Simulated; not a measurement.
# Au3, r2SCAN: a self-consistent calculation at fixed positions

Program: an electronic-structure code (development build), plane waves with its own PAW datasets. The cell is a crystal's, with a point defect. It was generated, and needn't be a real material.

## Input

Lengths are in Å, energies in eV and positions fractional. Keys for the starting density, mixing and convergence are left out.

```yaml
crystal:
  lattice:
    - [4.225281, -0.02779, -0.025477]
    - [-0.02779, 4.173651, 0.021164]
    - [-0.025477, 0.021164, 4.184955]
  atoms:
    - { symbol: Au, position: [0.075167, 0.569749, 0.431505] }
    - { symbol: Au, position: [0.460892, 0.970386, 0.590901] }
    - { symbol: Au, position: [0.475717, 0.533382, 0.038275] }
kpoints:
  mp_grid: { grid: [4, 4, 4], shift: [0.5, 0.5, 0.5] }
magnetization:
  spin_polarized: false
scf:
  occupations: { method: fermi_dirac, width: 0.0323 }
  lower_state_search: "off"
hamiltonian:
  pseudopotentials: { kind: paw }
  xc: r2scan
basis:
  ecutwfc: 500
```

## Result

- Free energy: -39488.0498 eV per cell, -13162.6833 eV per atom (its zero depends on the PAW datasets)
- Energy extrapolated to zero smearing: -39488.0458 eV per cell
- Valence electrons: 57
- k-points at the start of the run: 32
- Spin: not polarised

Electrons near each atom are the smooth valence density's integral over a sphere (radii in Å: Au 1.40). The spheres may overlap, only waves up to 11 Å⁻¹ are summed, and the values aren't ionic charges.

| Atom | Electrons |
|---|---|
| Au 1 | 17.98 |
| Au 2 | 17.87 |
| Au 3 | 17.91 |

Long-wave Fourier components of the smooth valence density, as its integral over the cell times exp(-iG·r), in electrons:

| h k l | d, Å | Re | Im |
|---|---|---|---|
| 1 0 0 | 4.225 | -15.7 | -12.5 |
| 0 0 1 | 4.185 | -11.3 | -1.69 |
| 0 1 0 | 4.173 | -13.1 | 12.0 |
| 1 0 -1 | 2.991 | -10.0 | 13.2 |
| 1 -1 0 | 2.989 | -12.4 | 3.93 |
| 0 1 1 | 2.970 | -9.58 | 9.30 |
| 1 0 1 | 2.955 | -12.1 | -2.17 |
| 1 1 0 | 2.950 | -6.00 | 3.63 |
| 0 1 -1 | 2.940 | -12.4 | -17.1 |
| 1 -1 -1 | 2.450 | 24.0 | 6.72 |
| 1 -1 1 | 2.414 | 26.0 | 0.16 |
| 1 1 -1 | 2.412 | 16.2 | 0.49 |
| 1 1 1 | 2.409 | 26.4 | -8.32 |
| 2 0 0 | 2.112 | 18.7 | -0.33 |

This state isn't known to be the ground state.
